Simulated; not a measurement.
# F6ClB, r2SCAN: a self-consistent calculation at fixed positions

Program: an electronic-structure code (development build), plane waves with its own PAW datasets. The cell is disordered. It was generated, and needn't be a real material.

## Input

Lengths are in Å, energies in eV and positions fractional. Keys for the starting density, mixing and convergence are left out.

```yaml
crystal:
  lattice:
    - [4.553529, -0.148489, 0.468906]
    - [-0.707318, 5.17664, -0.777596]
    - [0.173948, 0.60177, 4.636014]
  atoms:
    - { symbol: F, position: [0.563621, 0.564916, 0.147123] }
    - { symbol: F, position: [0.308558, 0.252576, 0.44546] }
    - { symbol: F, position: [0.3479, 0.746417, 0.538829] }
    - { symbol: F, position: [0.86615, 0.672388, 0.734621] }
    - { symbol: F, position: [0.958589, 0.459951, 0.321105] }
    - { symbol: F, position: [0.199051, 0.437077, 0.873609] }
    - { symbol: Cl, position: [0.715261, 0.131628, 0.739957] }
    - { symbol: B, position: [0.983143, 0.92722, 0.184339] }
kpoints:
  mp_grid: { grid: [4, 4, 4], shift: [0.5, 0.0, 0.0] }
magnetization:
  spin_polarized: false
scf:
  occupations: { method: fermi_dirac, width: 0.0113 }
  lower_state_search: "off"
hamiltonian:
  pseudopotentials: { kind: paw }
  xc: r2scan
basis:
  ecutwfc: 500
```

## Result

- Free energy: -6073.1321 eV per cell, -759.1415 eV per atom (its zero depends on the PAW datasets)
- Energy extrapolated to zero smearing: -6073.1293 eV per cell
- Valence electrons: 52
- k-points at the start of the run: 32
- Spin: not polarised

Electrons near each atom are the smooth valence density's integral over a sphere (radii in Å: F 0.96, Cl 1.28, B 1.15). The spheres may overlap, only waves up to 11 Å⁻¹ are summed, and the values aren't ionic charges.

| Atom | Electrons |
|---|---|
| F 1 | 6.36 |
| F 2 | 6.40 |
| F 3 | 6.39 |
| F 4 | 6.40 |
| F 5 | 6.39 |
| F 6 | 6.36 |
| Cl 7 | 5.69 |
| B 8 | 1.59 |

Long-wave Fourier components of the smooth valence density, as the integral over the cell of the density times exp(-iG·r), in electrons:

| h k l | d, Å | Re | Im |
|---|---|---|---|
| 0 1 0 | 5.196 | -16.0 | 1.03 |
| 0 0 1 | 4.636 | -6.80 | 2.89 |
| 1 0 0 | 4.466 | 1.10 | -3.19 |
| 1 -1 0 | 3.732 | 0.91 | 3.47 |
| 0 1 -1 | 3.460 | -0.80 | -4.25 |
| 0 1 1 | 3.458 | -6.69 | 4.60 |
| 1 0 1 | 3.452 | -0.62 | 8.15 |
| 1 1 0 | 3.123 | -7.51 | 1.18 |
| 1 -1 1 | 3.078 | 3.44 | -1.05 |
| 1 0 -1 | 3.023 | 2.07 | 3.20 |
| 1 -1 -1 | 2.761 | 7.17 | 5.71 |
| 1 1 1 | 2.708 | -7.09 | 0.05 |
| 0 2 0 | 2.598 | -1.32 | -4.01 |
| 1 1 -1 | 2.486 | 11.4 | 4.73 |

This state isn't known to be the ground state.
